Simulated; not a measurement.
# SiCl, r2SCAN: a self-consistent calculation at fixed positions

Program: an electronic-structure code (development build), plane waves with its own PAW datasets. The system is an isolated atom, molecule or cluster in a periodic box.

## Input

Lengths are in Å, energies in eV and positions fractional. Keys for the starting density, mixing and convergence are left out.

```yaml
crystal:
  lattice:
    - [9.843136, 0.0, 0.0]
    - [0.0, 11.073677, 0.0]
    - [0.0, 0.0, 10.740629]
  atoms:
    - { symbol: Si, position: [0.463108844, 0.418080743, 0.438540217], spin: 0.5 }
    - { symbol: Cl, position: [0.536891156, 0.581919257, 0.561459783], spin: 0.5 }
kpoints:
  mp_grid: { grid: [1, 1, 1], shift: [0.0, 0.0, 0.0] }
magnetization:
  spin_polarized: true
scf:
  occupations: { method: fermi_dirac }
hamiltonian:
  pseudopotentials: { kind: paw }
  xc: r2scan
basis:
  ecutwfc: 500
```

## Result

- Free energy: -1720.6952 eV per cell, -860.3476 eV per atom (its zero depends on the PAW datasets)
- Energy extrapolated to zero smearing: -1720.6812 eV per cell
- Valence electrons: 11
- k-points at the start of the run: 1
- Spin: collinear
- Total spin moment of the cell: about 1.0 μB

Electrons near each atom are the smooth valence density's integral over a sphere (radii in Å: Si 1.40, Cl 1.28). The spheres may overlap, only waves up to 11 Å⁻¹ are summed, and the values aren't ionic charges. The spin moments are the program's own, from other spheres that don't overlap.

| Atom | Electrons | Spin moment, μB |
|---|---|---|
| Si 1 | 2.62 | 0.31 |
| Cl 2 | 6.13 | 0.03 |

Long-wave Fourier components of the smooth valence density, as its integral over the cell times exp(-iG·r), in electrons:

| h k l | d, Å | Re | Im |
|---|---|---|---|
| 0 1 0 | 11.074 | -8.94 | 1.67 |
| 0 0 1 | 10.741 | -9.45 | 1.28 |
| 1 0 0 | 9.843 | -9.75 | 0.78 |
| 0 1 1 | 7.710 | 5.90 | -2.67 |
| 0 1 -1 | 7.710 | 9.47 | -0.42 |
| 1 1 0 | 7.357 | 6.85 | -2.32 |
| 1 -1 0 | 7.357 | 9.03 | 0.92 |
| 1 0 1 | 7.257 | 7.66 | -1.90 |
| 1 0 -1 | 7.257 | 9.09 | 0.53 |
| 1 1 1 | 6.070 | -3.70 | 3.02 |
| 1 1 -1 | 6.070 | -8.05 | 1.19 |
| 1 -1 1 | 6.070 | -8.79 | 0.32 |
| 1 -1 -1 | 6.070 | -6.78 | -2.08 |
| 0 2 0 | 5.537 | 4.32 | -2.75 |

This state isn't known to be the ground state.
